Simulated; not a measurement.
# AlCl2, LC-ωPBE: a self-consistent calculation at fixed positions

Program: an electronic-structure code (development build), plane waves with its own PAW datasets. The system is an isolated atom, molecule or cluster in a periodic box.

## Input

Lengths are in Å, energies in eV and positions fractional. Keys for the starting density, mixing and convergence are left out.

```yaml
crystal:
  lattice:
    - [13.35993, 0.0, 0.0]
    - [0.0, 13.35993, 0.0]
    - [0.0, 0.0, 13.35993]
  atoms:
    - { symbol: Al, position: [0.5, 0.5, 0.5] }
    - { symbol: Cl, position: [0.5, 0.5, 0.655142714] }
    - { symbol: Cl, position: [0.5, 0.5, 0.344857286] }
kpoints:
  mp_grid: { grid: [1, 1, 1], shift: [0, 0, 0] }
magnetization:
  spin_polarized: true
scf:
  occupations: { method: fermi_dirac }
hamiltonian:
  pseudopotentials: { kind: paw }
  xc: lc_wpbe
basis:
  ecutwfc: 420
```

## Result

- Free energy: -2702.2218 eV per cell, -900.7406 eV per atom (its zero depends on the PAW datasets)
- Energy extrapolated to zero smearing: -2702.2218 eV per cell
- Valence electrons: 17
- k-points at the start of the run: 1
- Spin: collinear
- Total spin moment of the cell: about 1.0 μB

Electrons near each atom are the smooth valence density's integral over a sphere (radii in Å: Al 1.40, Cl 1.28). The spheres may overlap, only waves up to 11 Å⁻¹ are summed, and the values aren't ionic charges. The spin moments are the program's own, from other spheres that don't overlap.

| Atom | Electrons | Spin moment, μB |
|---|---|---|
| Al 1 | 2.31 | 0.14 |
| Cl 2 | 6.28 | 0.09 |
| Cl 3 | 6.28 | 0.09 |

Long-wave Fourier components of the smooth valence density, as its integral over the cell times exp(-iG·r), in electrons:

| h k l | d, Å | Re | Im |
|---|---|---|---|
| 0 0 1 | 13.360 | -10.2 | 0.00 |
| 0 1 0 | 13.360 | -16.3 | 0.00 |
| 1 0 0 | 13.360 | -16.3 | 0.00 |
| 0 1 1 | 9.447 | 9.70 | 0.00 |
| 0 1 -1 | 9.447 | 9.70 | 0.00 |
| 1 0 1 | 9.447 | 9.70 | 0.00 |
| 1 0 -1 | 9.447 | 9.70 | 0.00 |
| 1 1 0 | 9.447 | 15.6 | 0.00 |
| 1 -1 0 | 9.447 | 15.6 | 0.00 |
| 1 1 1 | 7.713 | -9.26 | 0.00 |
| 1 1 -1 | 7.713 | -9.26 | 0.00 |
| 1 -1 1 | 7.713 | -9.26 | 0.00 |
| 1 -1 -1 | 7.713 | -9.26 | 0.00 |
| 0 0 2 | 6.680 | -2.81 | 0.00 |

This state isn't known to be the ground state.
